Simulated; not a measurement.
# GePb2O6, r2SCAN: a self-consistent calculation at fixed positions

Program: an electronic-structure code (development build), plane waves with its own PAW datasets. The cell is a known structure type with other elements put in, then strained and with its atoms displaced. It was generated, and needn't be a real material.

## Input

Lengths are in Å, energies in eV and positions fractional. Keys for the starting density, mixing and convergence are left out.

```yaml
crystal:
  lattice:
    - [2.598608, 4.499413, -0.000368]
    - [-2.600422, 4.50046, 3.1e-05]
    - [-0.000405, -0.000197, 5.27108]
  atoms:
    - { symbol: Ge, position: [0.004076, 0.988971, 0.001105] }
    - { symbol: Pb, position: [0.325755, 0.338278, 0.507427] }
    - { symbol: Pb, position: [0.667756, 0.654618, 0.504682] }
    - { symbol: O, position: [0.378076, 0.625321, 0.298856] }
    - { symbol: O, position: [0.006066, 0.372084, 0.298978] }
    - { symbol: O, position: [0.616562, 0.007141, 0.29518] }
    - { symbol: O, position: [0.004856, 0.615623, 0.701324] }
    - { symbol: O, position: [0.626888, 0.370094, 0.700364] }
    - { symbol: O, position: [0.376414, 0.998877, 0.705253] }
kpoints:
  mp_grid: { grid: [4, 4, 4], shift: [0.0, 0.0, 0.0] }
magnetization:
  spin_polarized: false
scf:
  occupations: { method: fermi_dirac }
  lower_state_search: "off"
hamiltonian:
  pseudopotentials: { kind: paw }
  xc: r2scan
basis:
  ecutwfc: 500
```

## Result

- Free energy: -31538.9500 eV per cell, -3504.3278 eV per atom (its zero depends on the PAW datasets)
- Energy extrapolated to zero smearing: -31538.8504 eV per cell
- Valence electrons: 78
- k-points at the start of the run: 36
- Spin: not polarised

Electrons near each atom are the smooth valence density's integral over a sphere (radii in Å: Ge 1.40, Pb 1.40, O 0.95). The spheres may overlap, only waves up to 11 Å⁻¹ are summed, and the values aren't ionic charges.

| Atom | Electrons |
|---|---|
| Ge 1 | 12.04 |
| Pb 2 | 13.48 |
| Pb 3 | 13.34 |
| O 4 | 5.79 |
| O 5 | 5.80 |
| O 6 | 5.71 |
| O 7 | 5.84 |
| O 8 | 5.83 |
| O 9 | 5.77 |

Long-wave Fourier components of the smooth valence density, as its integral over the cell times exp(-iG·r), in electrons:

| h k l | d, Å | Re | Im |
|---|---|---|---|
| 0 0 1 | 5.271 | -19.7 | 0.73 |
| 0 1 0 | 4.503 | -4.16 | -0.09 |
| 1 0 0 | 4.501 | -3.01 | -0.91 |
| 1 1 0 | 4.500 | -2.97 | 0.00 |
| 0 1 1 | 3.424 | 20.7 | 0.52 |
| 0 1 -1 | 3.423 | 20.4 | 1.60 |
| 1 0 -1 | 3.423 | 19.1 | 0.10 |
| 1 0 1 | 3.423 | 19.0 | -0.15 |
| 1 1 -1 | 3.422 | 19.1 | 1.20 |
| 1 1 1 | 3.422 | 18.9 | 0.41 |
| 0 0 2 | 2.635 | 1.59 | -1.12 |
| 1 -1 0 | 2.599 | 9.45 | -0.70 |
| 1 2 0 | 2.599 | 10.6 | 1.81 |
| 2 1 0 | 2.598 | 9.95 | 1.27 |

This state isn't known to be the ground state.
